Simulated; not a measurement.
# BaMoP2O8, a composed functional: a self-consistent calculation at fixed positions

Program: an electronic-structure code (development build), plane waves with its own PAW datasets. The cell is disordered. It was generated, and needn't be a real material.

## Input

Lengths are in Å, energies in eV and positions fractional. Keys for the starting density, mixing and convergence are left out.

```yaml
crystal:
  lattice:
    - [6.455674, 0.324616, -0.695976]
    - [0.123093, 5.405509, 0.184658]
    - [-0.475649, 0.237748, 4.932767]
  atoms:
    - { symbol: Ba, position: [0.115758, 0.696848, 0.855913] }
    - { symbol: Mo, position: [0.437439, 0.979501, 0.45398] }
    - { symbol: P, position: [0.831454, 0.971418, 0.299188] }
    - { symbol: P, position: [0.59763, 0.341402, 0.963379] }
    - { symbol: O, position: [0.75848, 0.300599, 0.489927] }
    - { symbol: O, position: [0.906271, 0.237258, 0.860678] }
    - { symbol: O, position: [0.055567, 0.302267, 0.463244] }
    - { symbol: O, position: [0.708047, 0.611029, 0.250239] }
    - { symbol: O, position: [0.476346, 0.431653, 0.33813] }
    - { symbol: O, position: [0.672664, 0.594752, 0.62806] }
    - { symbol: O, position: [0.721858, 0.984279, 0.859783] }
    - { symbol: O, position: [0.186757, 0.179037, 0.052262] }
kpoints:
  mp_grid: { grid: [3, 4, 4], shift: [0.5, 0.0, 0.5] }
magnetization:
  spin_polarized: false
scf:
  occupations: { method: fermi_dirac }
  lower_state_search: "off"
hamiltonian:
  pseudopotentials: { kind: paw }
  xc: { exchange: slater, correlation: pbe }
basis:
  ecutwfc: 420
```

## Result

- Free energy: -16283.8849 eV per cell, -1356.9904 eV per atom (its zero depends on the PAW datasets)
- Energy extrapolated to zero smearing: -16283.6907 eV per cell
- Valence electrons: 82
- k-points at the start of the run: 24
- Spin: not polarised

Electrons near each atom are the smooth valence density's integral over a sphere (radii in Å: Ba 1.40, Mo 1.40, P 1.39, O 0.95). The spheres may overlap, only waves up to 11 Å⁻¹ are summed, and the values aren't ionic charges.

| Atom | Electrons |
|---|---|
| Ba 1 | 7.29 |
| Mo 2 | 11.97 |
| P 3 | 4.14 |
| P 4 | 4.08 |
| O 5 | 5.29 |
| O 6 | 5.29 |
| O 7 | 5.22 |
| O 8 | 5.35 |
| O 9 | 5.31 |
| O 10 | 5.33 |
| O 11 | 5.37 |
| O 12 | 5.29 |

Long-wave Fourier components of the smooth valence density, as its integral over the cell times exp(-iG·r), in electrons:

| h k l | d, Å | Re | Im |
|---|---|---|---|
| 1 0 0 | 6.347 | -4.76 | 12.5 |
| 0 1 0 | 5.373 | 1.59 | -10.3 |
| 0 0 1 | 4.840 | -9.35 | -1.62 |
| 1 0 -1 | 4.299 | 14.9 | -12.1 |
| 1 1 0 | 4.288 | -1.96 | -11.7 |
| 1 -1 0 | 3.936 | -1.08 | 0.73 |
| 0 1 1 | 3.780 | -0.70 | 2.86 |
| 1 0 1 | 3.515 | 7.50 | 4.72 |
| 0 1 -1 | 3.436 | 4.37 | -1.48 |
| 1 -1 -1 | 3.400 | 11.9 | 12.0 |
| 1 1 -1 | 3.315 | 8.34 | 6.53 |
| 2 0 0 | 3.173 | -2.83 | -6.00 |
| 1 1 1 | 3.114 | 0.32 | 13.5 |
| 2 0 -1 | 2.946 | -11.6 | -2.82 |

This state isn't known to be the ground state.
